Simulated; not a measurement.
# Cu2Al2O4, r2SCAN +U: a self-consistent calculation at fixed positions

Program: an electronic-structure code (development build), plane waves with its own PAW datasets. The cell matches entry 9008313 of the Crystallography Open Database, at 0.993 times its volume per atom.

## Input

Lengths are in Å, energies in eV and positions fractional. Keys for the starting density, mixing and convergence are left out.

```yaml
crystal:
  lattice:
    - [2.85158471, 0.0, 0.0]
    - [-1.42579236, 2.4695442, 0.0]
    - [0.0, 0.0, 11.26765086]
  atoms:
    - { symbol: Cu, position: [0.33333, 0.66667, 0.25] }
    - { symbol: Cu, position: [0.66666, 0.33333, 0.75] }
    - { symbol: Al, position: [0.0, 0.0, 0.0] }
    - { symbol: Al, position: [0.0, 0.0, 0.5] }
    - { symbol: O, position: [0.33333, 0.66667, 0.0859] }
    - { symbol: O, position: [0.66666, 0.33333, 0.5859] }
    - { symbol: O, position: [0.33333, 0.66667, 0.4141] }
    - { symbol: O, position: [0.66667, 0.33334, 0.9141] }
kpoints:
  mp_grid: { grid: [7, 7, 2], shift: [0.0, 0.0, 0.0] }
magnetization:
  spin_polarized: true
scf:
  occupations: { method: fermi_dirac, width: 0.0541 }
hamiltonian:
  pseudopotentials: { kind: paw }
  xc: r2scan
  hubbard:
    projectors: all-electron-ortho-atomic
    sites: [{ species: Cu, l: d, u: 6.22, j: 0.49 }]
basis:
  ecutwfc: 500
```

## Result

- Free energy: -16624.1273 eV per cell, -2078.0159 eV per atom (its zero depends on the PAW datasets)
- Energy extrapolated to zero smearing: -16624.1273 eV per cell
- Valence electrons: 68
- k-points at the start of the run: 16
- Spin: collinear, with every site's spin moment under 0.01 μB

Electrons near each atom are the smooth valence density's integral over a sphere (radii in Å: Cu 1.40, Al 1.40, O 0.95). The spheres may overlap, only waves up to 11 Å⁻¹ are summed, and the values aren't ionic charges.

| Atom | Electrons |
|---|---|
| Cu 1 | 19.00 |
| Cu 2 | 19.00 |
| Al 3 | 3.87 |
| Al 4 | 3.87 |
| O 5 | 5.90 |
| O 6 | 5.90 |
| O 7 | 5.90 |
| O 8 | 5.90 |

Long-wave Fourier components of the smooth valence density, as its integral over the cell times exp(-iG·r), in electrons:

| h k l | d, Å | Re | Im |
|---|---|---|---|
| 0 0 2 | 5.634 | -20.7 | 0.00 |
| 0 0 4 | 2.817 | 19.5 | 0.00 |
| 0 1 0 | 2.470 | -20.8 | 0.00 |
| 1 0 0 | 2.470 | -20.8 | 0.00 |
| 1 -1 0 | 2.470 | -20.8 | 0.00 |
| 0 1 1 | 2.412 | 29.4 | 0.00 |
| 0 1 -1 | 2.412 | -29.4 | 0.00 |
| 1 0 1 | 2.412 | -29.4 | 0.00 |
| 1 0 -1 | 2.412 | 29.4 | 0.00 |
| 1 -1 1 | 2.412 | 29.4 | 0.00 |
| 1 -1 -1 | 2.412 | -29.4 | 0.00 |
| 0 1 2 | 2.262 | 9.16 | 0.00 |
| 0 1 -2 | 2.262 | 9.16 | 0.00 |
| 1 0 2 | 2.262 | 9.16 | 0.00 |

This state isn't known to be the ground state.
